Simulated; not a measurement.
# HgAu2I4, r2SCAN: a self-consistent calculation at fixed positions

Program: an electronic-structure code (development build), plane waves with its own PAW datasets. The cell is a known structure type with other elements put in, then strained and with its atoms displaced. It was generated, and needn't be a real material.

## Input

Lengths are in Å, energies in eV and positions fractional. Keys for the starting density, mixing and convergence are left out.

```yaml
crystal:
  lattice:
    - [6.302354, -0.107041, 0.037366]
    - [-0.107041, 6.129655, 0.098029]
    - [0.037366, 0.098029, 6.391986]
  atoms:
    - { symbol: Hg, position: [0.066692, 0.037808, 0.975238] }
    - { symbol: Au, position: [0.022562, 0.521965, 0.540111] }
    - { symbol: Au, position: [0.494573, 0.975668, 0.571422] }
    - { symbol: I, position: [0.251677, 0.220003, 0.217037] }
    - { symbol: I, position: [0.246086, 0.752967, 0.75922] }
    - { symbol: I, position: [0.723134, 0.707814, 0.222896] }
    - { symbol: I, position: [0.723, 0.269122, 0.805514] }
kpoints:
  mp_grid: { grid: [3, 3, 3], shift: [0.0, 0.5, 0.0] }
magnetization:
  spin_polarized: false
scf:
  occupations: { method: fermi_dirac }
  lower_state_search: "off"
hamiltonian:
  pseudopotentials: { kind: paw }
  xc: r2scan
basis:
  ecutwfc: 500
```

## Result

- Free energy: -70264.5240 eV per cell, -10037.7891 eV per atom (its zero depends on the PAW datasets)
- Energy extrapolated to zero smearing: -70264.5240 eV per cell
- Valence electrons: 126
- k-points at the start of the run: 14
- Spin: not polarised

Electrons near each atom are the smooth valence density's integral over a sphere (radii in Å: Hg 1.40, Au 1.40, I 1.40). The spheres may overlap, only waves up to 11 Å⁻¹ are summed, and the values aren't ionic charges.

| Atom | Electrons |
|---|---|
| Hg 1 | 18.95 |
| Au 2 | 17.84 |
| Au 3 | 17.96 |
| I 4 | 15.37 |
| I 5 | 15.44 |
| I 6 | 15.05 |
| I 7 | 15.09 |

Long-wave Fourier components of the smooth valence density, as its integral over the cell times exp(-iG·r), in electrons:

| h k l | d, Å | Re | Im |
|---|---|---|---|
| 0 0 1 | 6.389 | -2.58 | 13.7 |
| 1 0 0 | 6.299 | 11.2 | -10.4 |
| 0 1 0 | 6.125 | 14.4 | 0.63 |
| 1 0 1 | 4.514 | 14.8 | -0.68 |
| 0 1 1 | 4.493 | 13.8 | -7.13 |
| 1 -1 0 | 4.469 | -14.1 | -9.17 |
| 1 0 -1 | 4.458 | 9.57 | -0.62 |
| 0 1 -1 | 4.353 | 17.2 | -16.7 |
| 1 1 0 | 4.317 | -15.3 | -15.2 |
| 1 -1 -1 | 3.687 | 39.3 | 46.4 |
| 1 -1 1 | 3.638 | 38.9 | -57.7 |
| 1 1 1 | 3.629 | 30.2 | 25.9 |
| 1 1 -1 | 3.527 | 41.3 | -46.9 |
| 0 0 2 | 3.195 | -7.52 | -11.6 |

This state isn't known to be the ground state.
